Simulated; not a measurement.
# ZrClAu2, PBE: a self-consistent calculation at fixed positions

Program: an electronic-structure code (development build), plane waves with its own PAW datasets. The cell is a known structure type with other elements put in, then strained and with its atoms displaced. It was generated, and needn't be a real material.

## Input

Lengths are in Å, energies in eV and positions fractional. Keys for the starting density, mixing and convergence are left out.

```yaml
crystal:
  lattice:
    - [0.005226, 3.266192, 3.451367]
    - [3.260633, 0.025194, 3.431399]
    - [3.263574, 3.249165, 0.022253]
  atoms:
    - { symbol: Zr, position: [0.484098, 0.424683, 0.477033] }
    - { symbol: Cl, position: [0.984074, 0.024623, 0.932441] }
    - { symbol: Au, position: [0.229789, 0.215035, 0.268187] }
    - { symbol: Au, position: [0.790468, 0.746331, 0.763985] }
kpoints:
  mp_grid: { grid: [5, 5, 5], shift: [0.0, 0.5, 0.5] }
magnetization:
  spin_polarized: false
scf:
  occupations: { method: gaussian, width: 0.0137 }
  lower_state_search: "off"
hamiltonian:
  pseudopotentials: { kind: paw }
  xc: pbe
basis:
  ecutwfc: 420
```

## Result

- Free energy: -31561.0714 eV per cell, -7890.2679 eV per atom (its zero depends on the PAW datasets)
- Energy extrapolated to zero smearing: -31561.0711 eV per cell
- Valence electrons: 57
- k-points at the start of the run: 63
- Spin: not polarised

Electrons near each atom are the smooth valence density's integral over a sphere (radii in Å: Zr 1.40, Cl 1.28, Au 1.40). The spheres may overlap, only waves up to 11 Å⁻¹ are summed, and the values aren't ionic charges.

| Atom | Electrons |
|---|---|
| Zr 1 | 10.09 |
| Cl 2 | 6.31 |
| Au 3 | 18.01 |
| Au 4 | 18.06 |

Long-wave Fourier components of the smooth valence density, as its integral over the cell times exp(-iG·r), in electrons:

| h k l | d, Å | Re | Im |
|---|---|---|---|
| 1 1 1 | 3.840 | -8.94 | -2.96 |
| 1 0 0 | 3.832 | 2.34 | -0.62 |
| 0 0 1 | 3.807 | -3.59 | 0.82 |
| 0 1 0 | 3.802 | 0.57 | -3.73 |
| 1 1 0 | 3.430 | -15.2 | 2.08 |
| 0 1 1 | 3.260 | -16.0 | 4.26 |
| 1 0 1 | 3.245 | -14.8 | 7.44 |
| 2 1 1 | 2.372 | 21.1 | 2.43 |
| 1 2 1 | 2.364 | 20.6 | 5.75 |
| 1 0 -1 | 2.362 | 24.0 | -0.26 |
| 0 1 -1 | 2.342 | 23.1 | 4.03 |
| 1 1 2 | 2.303 | 20.9 | 2.26 |
| 1 -1 0 | 2.297 | 22.8 | -4.12 |
| 2 2 1 | 2.056 | 8.48 | -2.69 |

This state isn't known to be the ground state.
